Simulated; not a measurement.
# ThTi2O6, a composed functional: a self-consistent calculation at fixed positions

Program: an electronic-structure code (development build), plane waves with its own PAW datasets. The cell is strained, with displaced atoms. It was generated, and needn't be a real material.

## Input

Lengths are in Å, energies in eV and positions fractional. Keys for the starting density, mixing and convergence are left out.

```yaml
crystal:
  lattice:
    - [-0.050848, 3.997697, -0.027322]
    - [4.990155, -2.064118, 0.081487]
    - [-1.645918, 2.063063, -6.325463]
  atoms:
    - { symbol: Th, position: [0.006364, 0.018028, 0.012033] }
    - { symbol: Ti, position: [0.816969, 0.248284, 0.598127] }
    - { symbol: Ti, position: [0.16765, 0.741048, 0.379017] }
    - { symbol: O, position: [0.973181, 0.659282, 0.692528] }
    - { symbol: O, position: [0.018861, 0.343349, 0.310879] }
    - { symbol: O, position: [0.652269, 0.215773, 0.890664] }
    - { symbol: O, position: [0.307138, 0.789735, 0.118294] }
    - { symbol: O, position: [0.307228, 0.154413, 0.580678] }
    - { symbol: O, position: [0.704683, 0.850839, 0.422583] }
kpoints:
  mp_grid: { grid: [5, 4, 3], shift: [0.0, 0.5, 0.0] }
magnetization:
  spin_polarized: false
scf:
  occupations: { method: fermi_dirac }
  lower_state_search: "off"
hamiltonian:
  pseudopotentials: { kind: paw }
  xc: { exchange: { rpbe: 0.59, pbe: 0.41 }, correlation: pbe }
basis:
  ecutwfc: 420
```

## Result

- Free energy: -21673.9963 eV per cell, -2408.2218 eV per atom (its zero depends on the PAW datasets)
- Energy extrapolated to zero smearing: -21673.9963 eV per cell
- Valence electrons: 72
- k-points at the start of the run: 30
- Spin: not polarised

Electrons near each atom are the smooth valence density's integral over a sphere (radii in Å: Th 1.40, Ti 1.40, O 0.95). The spheres may overlap, only waves up to 11 Å⁻¹ are summed, and the values aren't ionic charges.

| Atom | Electrons |
|---|---|
| Th 1 | 8.57 |
| Ti 2 | 11.60 |
| Ti 3 | 11.77 |
| O 4 | 5.68 |
| O 5 | 5.80 |
| O 6 | 5.69 |
| O 7 | 5.75 |
| O 8 | 5.69 |
| O 9 | 5.70 |

Long-wave Fourier components of the smooth valence density, as its integral over the cell times exp(-iG·r), in electrons:

| h k l | d, Å | Re | Im |
|---|---|---|---|
| 0 0 1 | 6.289 | -12.6 | -1.80 |
| 0 1 0 | 4.791 | 9.63 | -0.92 |
| 0 1 -1 | 4.407 | -8.45 | 0.20 |
| 1 -1 1 | 3.680 | 15.3 | 0.16 |
| 1 0 0 | 3.600 | 14.5 | -0.07 |
| 1 -1 0 | 3.459 | -17.1 | -1.52 |
| 1 0 1 | 3.435 | -16.2 | -3.62 |
| 0 1 1 | 3.406 | 15.9 | -0.14 |
| 0 0 2 | 3.144 | 6.44 | -0.26 |
| 0 1 -2 | 3.015 | 16.9 | -1.77 |
| 1 -1 2 | 2.953 | 2.36 | 0.41 |
| 1 0 -1 | 2.886 | 5.12 | 0.41 |
| 1 0 2 | 2.645 | -5.93 | 1.73 |
| 1 -1 -1 | 2.636 | -5.09 | -1.73 |

This state isn't known to be the ground state.
